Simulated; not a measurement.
# Al6Tm4Si4, PBE: a self-consistent calculation at fixed positions

Program: an electronic-structure code (development build), plane waves with its own PAW datasets. The cell is disordered. It was generated, and needn't be a real material.

## Input

Lengths are in Å, energies in eV and positions fractional. Keys for the starting density, mixing and convergence are left out.

```yaml
crystal:
  lattice:
    - [6.49367, -0.180899, 0.604138]
    - [0.669055, 6.328373, 0.116983]
    - [-0.416904, -0.24016, 7.073152]
  atoms:
    - { symbol: Al, position: [0.175548, 0.855205, 0.662363] }
    - { symbol: Al, position: [0.021709, 0.294488, 0.748208] }
    - { symbol: Tm, position: [0.641305, 0.517016, 0.52832] }
    - { symbol: Tm, position: [0.06836, 0.247308, 0.349491] }
    - { symbol: Tm, position: [0.475578, 0.712396, 0.953773] }
    - { symbol: Tm, position: [0.977663, 0.617921, 0.037968] }
    - { symbol: Al, position: [0.277961, 0.684447, 0.331769] }
    - { symbol: Al, position: [0.916844, 0.834736, 0.409034] }
    - { symbol: Al, position: [0.528567, 0.042756, 0.675762] }
    - { symbol: Al, position: [0.122742, 0.028728, 0.982835] }
    - { symbol: Si, position: [0.445541, 0.008456, 0.264948] }
    - { symbol: Si, position: [0.347803, 0.304395, 0.037439] }
    - { symbol: Si, position: [0.777269, 0.024287, 0.127249] }
    - { symbol: Si, position: [0.688513, 0.295516, 0.912076] }
kpoints:
  mp_grid: { grid: [3, 3, 3], shift: [0.0, 0.5, 0.5] }
magnetization:
  spin_polarized: false
scf:
  occupations: { method: fermi_dirac }
  lower_state_search: "off"
hamiltonian:
  pseudopotentials: { kind: paw }
  xc: pbe
basis:
  ecutwfc: 420
```

## Result

- Free energy: -57412.4440 eV per cell, -4100.8889 eV per atom (its zero depends on the PAW datasets)
- Energy extrapolated to zero smearing: -57411.7287 eV per cell
- Valence electrons: 126
- k-points at the start of the run: 14
- Spin: not polarised

Electrons near each atom are the smooth valence density's integral over a sphere (radii in Å: Al 1.40, Tm 1.40, Si 1.40). The spheres may overlap, only waves up to 11 Å⁻¹ are summed, and the values aren't ionic charges.

| Atom | Electrons |
|---|---|
| Al 1 | 2.17 |
| Al 2 | 2.18 |
| Tm 3 | 20.87 |
| Tm 4 | 21.05 |
| Tm 5 | 21.05 |
| Tm 6 | 21.04 |
| Al 7 | 2.27 |
| Al 8 | 2.22 |
| Al 9 | 1.89 |
| Al 10 | 2.46 |
| Si 11 | 3.39 |
| Si 12 | 3.44 |
| Si 13 | 3.62 |
| Si 14 | 3.55 |

Long-wave Fourier components of the smooth valence density, as its integral over the cell times exp(-iG·r), in electrons:

| h k l | d, Å | Re | Im |
|---|---|---|---|
| 0 0 1 | 7.083 | 12.5 | -13.6 |
| 1 0 0 | 6.500 | 4.64 | 5.09 |
| 0 1 0 | 6.343 | -31.1 | 11.8 |
| 1 0 1 | 4.879 | -7.44 | -33.1 |
| 0 1 -1 | 4.784 | 15.6 | 36.7 |
| 1 1 0 | 4.732 | -4.33 | -37.2 |
| 1 0 -1 | 4.704 | 8.80 | 15.2 |
| 0 1 1 | 4.669 | -14.4 | 28.8 |
| 1 -1 0 | 4.369 | 8.43 | 6.66 |
| 1 1 1 | 3.950 | -12.7 | 33.8 |
| 1 1 -1 | 3.919 | -11.4 | 4.93 |
| 1 -1 1 | 3.789 | -16.4 | 4.95 |
| 1 -1 -1 | 3.652 | -32.1 | 7.95 |
| 0 0 2 | 3.542 | 39.8 | 11.5 |

This state isn't known to be the ground state.
